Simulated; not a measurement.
# H2, a composed functional: a self-consistent calculation at fixed positions

Program: an electronic-structure code (development build), plane waves with its own PAW datasets. The system is an isolated atom, molecule or cluster in a periodic box.

## Input

Lengths are in Å, energies in eV and positions fractional. Keys for the starting density, mixing and convergence are left out.

```yaml
crystal:
  lattice:
    - [10.089809, 0.0, 0.0]
    - [0.0, 10.842529, 0.0]
    - [0.0, 0.0, 10.260683]
  atoms:
    - { symbol: H, position: [0.514700838, 0.473672311, 0.496826657], spin: 1.0 }
    - { symbol: H, position: [0.485299162, 0.526327689, 0.503173343], spin: 1.0 }
kpoints:
  mp_grid: { grid: [1, 1, 1], shift: [0.0, 0.0, 0.0] }
magnetization:
  spin_polarized: true
scf:
  occupations: { method: gaussian, width: 0.1718 }
hamiltonian:
  pseudopotentials: { kind: paw }
  xc: { exchange: rpw86, correlation: lyp }
basis:
  ecutwfc: 420
```

## Result

- Free energy: -31.9313 eV per cell, -15.9657 eV per atom (its zero depends on the PAW datasets)
- Energy extrapolated to zero smearing: -31.9313 eV per cell
- Valence electrons: 2
- k-points at the start of the run: 1
- Spin: collinear, with every site's spin moment under 0.01 μB

Electrons near each atom are the smooth valence density's integral over a sphere (radii in Å: H 0.66). The spheres may overlap, only waves up to 11 Å⁻¹ are summed, and the values aren't ionic charges.

| Atom | Electrons |
|---|---|
| H 1 | 0.89 |
| H 2 | 0.89 |

Long-wave Fourier components of the smooth valence density, as its integral over the cell times exp(-iG·r), in electrons:

| h k l | d, Å | Re | Im |
|---|---|---|---|
| 0 1 0 | 10.842 | -1.92 | 0.00 |
| 0 0 1 | 10.261 | -1.92 | 0.00 |
| 1 0 0 | 10.090 | -1.92 | 0.00 |
| 0 1 1 | 7.453 | 1.84 | 0.00 |
| 0 1 -1 | 7.453 | 1.85 | 0.00 |
| 1 1 0 | 7.386 | 1.86 | 0.00 |
| 1 -1 0 | 7.386 | 1.82 | 0.00 |
| 1 0 1 | 7.194 | 1.85 | 0.00 |
| 1 0 -1 | 7.194 | 1.84 | 0.00 |
| 1 1 1 | 5.995 | -1.79 | 0.00 |
| 1 1 -1 | 5.995 | -1.79 | 0.00 |
| 1 -1 1 | 5.995 | -1.76 | 0.00 |
| 1 -1 -1 | 5.995 | -1.75 | 0.00 |
| 0 2 0 | 5.421 | 1.70 | 0.00 |

This state isn't known to be the ground state.
